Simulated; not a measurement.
# Cr2F6, PBE +U: a self-consistent calculation at fixed positions

Program: an electronic-structure code (development build), plane waves with its own PAW datasets. The cell matches entry 2102659 of the Crystallography Open Database, at 0.999 times its volume per atom.

## Input

Lengths are in Å, energies in eV and positions fractional. Keys for the starting density, mixing and convergence are left out.

```yaml
crystal:
  lattice:
    - [2.31208859, 1.33488946, 4.38546708]
    - [-2.31208859, 1.33488946, 4.38546708]
    - [0.0, -2.66976892, 4.38546708]
  atoms:
    - { symbol: Cr, position: [0.0, 0.0, 0.0] }
    - { symbol: Cr, position: [0.5, 0.5, 0.5] }
    - { symbol: F, position: [0.909, 0.591, 0.25] }
    - { symbol: F, position: [0.25, 0.909, 0.591] }
    - { symbol: F, position: [0.591, 0.25, 0.909] }
    - { symbol: F, position: [0.091, 0.409, 0.75] }
    - { symbol: F, position: [0.75, 0.091, 0.409] }
    - { symbol: F, position: [0.409, 0.75, 0.091] }
kpoints:
  mp_grid: { grid: [5, 5, 5], shift: [0.0, 0.0, 0.0] }
magnetization:
  spin_polarized: true
scf:
  occupations: { method: cold, width: 0.0201 }
hamiltonian:
  pseudopotentials: { kind: paw }
  xc: pbe
  hubbard:
    projectors: all-electron-ortho-atomic
    sites: [{ species: Cr, l: d, u_eff: 5.99 }]
basis:
  ecutwfc: 420
```

## Result

- Free energy: -11603.5801 eV per cell, -1450.4475 eV per atom (its zero depends on the PAW datasets)
- Energy extrapolated to zero smearing: -11603.5801 eV per cell
- Valence electrons: 70
- k-points at the start of the run: 63 (the crystal's symmetry wasn't imposed)
- Spin: collinear
- Total spin moment of the cell: about 6.0 μB

Electrons near each atom are the smooth valence density's integral over a sphere (radii in Å: Cr 1.40, F 0.96). The spheres may overlap, only waves up to 11 Å⁻¹ are summed, and the values aren't ionic charges. The spin moments are the program's own, from other spheres that don't overlap.

| Atom | Electrons | Spin moment, μB |
|---|---|---|
| Cr 1 | 14.55 | 2.39 |
| Cr 2 | 14.55 | 2.39 |
| F 3 | 6.81 | 0.00 |
| F 4 | 6.81 | 0.00 |
| F 5 | 6.81 | 0.00 |
| F 6 | 6.81 | 0.00 |
| F 7 | 6.81 | 0.00 |
| F 8 | 6.81 | 0.00 |

Long-wave Fourier components of the smooth valence density, as its integral over the cell times exp(-iG·r), in electrons:

| h k l | d, Å | Re | Im |
|---|---|---|---|
| 1 1 0 | 3.421 | 20.6 | 0.00 |
| 0 1 1 | 3.421 | 20.6 | 0.00 |
| 1 0 1 | 3.421 | 20.6 | 0.00 |
| 1 2 1 | 2.542 | 15.5 | 0.00 |
| 2 1 1 | 2.542 | 15.5 | 0.00 |
| 1 1 2 | 2.542 | 15.5 | 0.00 |
| 0 1 -1 | 2.312 | 1.45 | 0.00 |
| 1 0 -1 | 2.312 | 1.45 | 0.00 |
| 1 -1 0 | 2.312 | 1.45 | 0.00 |
| 2 2 2 | 2.193 | -11.9 | 0.00 |
| 1 2 0 | 2.045 | 21.3 | 0.00 |
| 2 1 0 | 2.045 | -21.3 | 0.00 |
| 0 1 2 | 2.045 | 21.3 | 0.00 |
| 1 0 2 | 2.045 | -21.3 | 0.00 |

This state isn't known to be the ground state.
